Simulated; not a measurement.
# Ge8Li4Ca4, a composed functional: a self-consistent calculation at fixed positions

Program: an electronic-structure code (development build), plane waves with its own PAW datasets. The cell matches entry 7222879 of the Crystallography Open Database, at 0.985 times its volume per atom.

## Input

Lengths are in Å, energies in eV and positions fractional. Keys for the starting density, mixing and convergence are left out.

```yaml
crystal:
  lattice:
    - [8.02931682, 0.0, 0.0]
    - [0.0, 3.91018774, 0.0]
    - [0.0, 0.0, 10.71570534]
  atoms:
    - { symbol: Ge, position: [0.66, 0.25, 0.677] }
    - { symbol: Ge, position: [0.84, 0.75, 0.177] }
    - { symbol: Ge, position: [0.16, 0.25, 0.823] }
    - { symbol: Ge, position: [0.34, 0.75, 0.323] }
    - { symbol: Li, position: [0.995, 0.25, 0.617] }
    - { symbol: Li, position: [0.505, 0.75, 0.117] }
    - { symbol: Li, position: [0.495, 0.25, 0.883] }
    - { symbol: Li, position: [0.005, 0.75, 0.383] }
    - { symbol: Ge, position: [0.227, 0.25, 0.437] }
    - { symbol: Ge, position: [0.273, 0.75, 0.937] }
    - { symbol: Ge, position: [0.727, 0.25, 0.063] }
    - { symbol: Ge, position: [0.773, 0.75, 0.563] }
    - { symbol: Ca, position: [0.135, 0.25, 0.135] }
    - { symbol: Ca, position: [0.365, 0.75, 0.635] }
    - { symbol: Ca, position: [0.635, 0.25, 0.365] }
    - { symbol: Ca, position: [0.865, 0.75, 0.865] }
kpoints:
  mp_grid: { grid: [3, 5, 2], shift: [0.0, 0.0, 0.0] }
magnetization:
  spin_polarized: false
scf:
  occupations: { method: fermi_dirac }
  lower_state_search: "off"
hamiltonian:
  pseudopotentials: { kind: paw }
  xc: { exchange: slater, correlation: lyp }
basis:
  ecutwfc: 420
```

## Result

- Free energy: -41255.7267 eV per cell, -2578.4829 eV per atom (its zero depends on the PAW datasets)
- Energy extrapolated to zero smearing: -41255.6393 eV per cell
- Valence electrons: 164
- k-points at the start of the run: 12
- Spin: not polarised

Electrons near each atom are the smooth valence density's integral over a sphere (radii in Å: Ge 1.40, Li 1.40, Ca 1.40). The spheres may overlap, only waves up to 11 Å⁻¹ are summed, and the values aren't ionic charges.

| Atom | Electrons |
|---|---|
| Ge 1 | 13.04 |
| Ge 2 | 13.04 |
| Ge 3 | 13.04 |
| Ge 4 | 13.04 |
| Li 5 | 2.81 |
| Li 6 | 2.81 |
| Li 7 | 2.81 |
| Li 8 | 2.81 |
| Ge 9 | 13.01 |
| Ge 10 | 13.01 |
| Ge 11 | 13.01 |
| Ge 12 | 13.01 |
| Ca 13 | 8.46 |
| Ca 14 | 8.46 |
| Ca 15 | 8.46 |
| Ca 16 | 8.46 |

Long-wave Fourier components of the smooth valence density, as its integral over the cell times exp(-iG·r), in electrons:

| h k l | d, Å | Re | Im |
|---|---|---|---|
| 1 0 1 | 6.426 | 12.5 | 0.00 |
| 1 0 -1 | 6.426 | 12.5 | 0.00 |
| 0 0 2 | 5.358 | 1.66 | 0.00 |
| 1 0 2 | 4.457 | 42.3 | 0.00 |
| 1 0 -2 | 4.457 | -42.3 | 0.00 |
| 2 0 0 | 4.015 | -56.5 | 0.00 |
| 2 0 1 | 3.760 | 10.3 | 0.00 |
| 2 0 -1 | 3.760 | -10.3 | 0.00 |
| 0 1 1 | 3.673 | 8.39 | 0.00 |
| 0 1 -1 | 3.673 | -8.39 | 0.00 |
| 1 1 1 | 3.340 | 10.2 | 0.00 |
| 1 1 -1 | 3.340 | 10.2 | 0.00 |
| 1 -1 1 | 3.340 | -10.2 | 0.00 |
| 1 -1 -1 | 3.340 | -10.2 | 0.00 |

This state isn't known to be the ground state.
